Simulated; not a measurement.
# Pd4Sn12, a composed functional: a self-consistent calculation at fixed positions

Program: an electronic-structure code (development build), plane waves with its own PAW datasets. The cell is a known structure type with other elements put in, at an estimated volume. It was generated, and needn't be a real material.

## Input

Lengths are in Å, energies in eV and positions fractional. Keys for the starting density, mixing and convergence are left out.

```yaml
crystal:
  lattice:
    - [-4.55498, 4.55498, 4.55498]
    - [4.55498, -4.55498, 4.55498]
    - [4.55498, 4.55498, -4.55498]
  atoms:
    - { symbol: Pd, position: [0.5, 0.5, 0.5] }
    - { symbol: Pd, position: [0.0, 0.0, 0.5] }
    - { symbol: Pd, position: [0.5, 0.0, 0.0] }
    - { symbol: Pd, position: [0.0, 0.5, 0.0] }
    - { symbol: Sn, position: [0.4937, 0.1517, 0.342] }
    - { symbol: Sn, position: [0.8097, 0.1517, 0.658] }
    - { symbol: Sn, position: [0.5063, 0.8483, 0.658] }
    - { symbol: Sn, position: [0.1903, 0.8483, 0.342] }
    - { symbol: Sn, position: [0.342, 0.4937, 0.1517] }
    - { symbol: Sn, position: [0.658, 0.8097, 0.1517] }
    - { symbol: Sn, position: [0.658, 0.5063, 0.8483] }
    - { symbol: Sn, position: [0.342, 0.1903, 0.8483] }
    - { symbol: Sn, position: [0.1517, 0.342, 0.4937] }
    - { symbol: Sn, position: [0.1517, 0.658, 0.8097] }
    - { symbol: Sn, position: [0.8483, 0.658, 0.5063] }
    - { symbol: Sn, position: [0.8483, 0.342, 0.1903] }
kpoints:
  mp_grid: { grid: [3, 3, 3], shift: [0.0, 0.0, 0.0] }
magnetization:
  spin_polarized: false
scf:
  occupations: { method: gaussian, width: 0.0736 }
  lower_state_search: "off"
hamiltonian:
  pseudopotentials: { kind: paw }
  xc: { exchange: { pbe: 0.53, b88: 0.47 }, correlation: pbe }
basis:
  ecutwfc: 420
```

## Result

- Free energy: -100329.3754 eV per cell, -6270.5860 eV per atom (its zero depends on the PAW datasets)
- Energy extrapolated to zero smearing: -100329.3606 eV per cell
- Valence electrons: 240
- k-points at the start of the run: 4
- Spin: not polarised

Electrons near each atom are the smooth valence density's integral over a sphere (radii in Å: Pd 1.40, Sn 1.40). The spheres may overlap, only waves up to 11 Å⁻¹ are summed, and the values aren't ionic charges.

| Atom | Electrons |
|---|---|
| Pd 1 | 17.69 |
| Pd 2 | 17.69 |
| Pd 3 | 17.69 |
| Pd 4 | 17.69 |
| Sn 5 | 12.37 |
| Sn 6 | 12.37 |
| Sn 7 | 12.37 |
| Sn 8 | 12.37 |
| Sn 9 | 12.37 |
| Sn 10 | 12.37 |
| Sn 11 | 12.37 |
| Sn 12 | 12.37 |
| Sn 13 | 12.37 |
| Sn 14 | 12.37 |
| Sn 15 | 12.37 |
| Sn 16 | 12.37 |

Long-wave Fourier components of the smooth valence density, as its integral over the cell times exp(-iG·r), in electrons:

| h k l | d, Å | Re | Im |
|---|---|---|---|
| 0 0 1 | 6.442 | -13.8 | 0.00 |
| 0 1 0 | 6.442 | -13.8 | 0.00 |
| 0 1 -1 | 6.442 | -13.8 | 0.00 |
| 1 0 0 | 6.442 | -13.8 | 0.00 |
| 1 0 -1 | 6.442 | -13.8 | 0.00 |
| 1 -1 0 | 6.442 | -13.8 | 0.00 |
| 1 1 -1 | 4.555 | -47.6 | 0.00 |
| 1 -1 1 | 4.555 | -47.6 | 0.00 |
| 1 -1 -1 | 4.555 | -47.6 | 0.00 |
| 0 1 1 | 3.719 | -14.2 | 0.00 |
| 0 1 -2 | 3.719 | -14.2 | 0.00 |
| 0 2 -1 | 3.719 | -14.2 | 0.00 |
| 1 0 1 | 3.719 | -14.2 | 0.00 |
| 1 0 -2 | 3.719 | -14.2 | 0.00 |

This state isn't known to be the ground state.
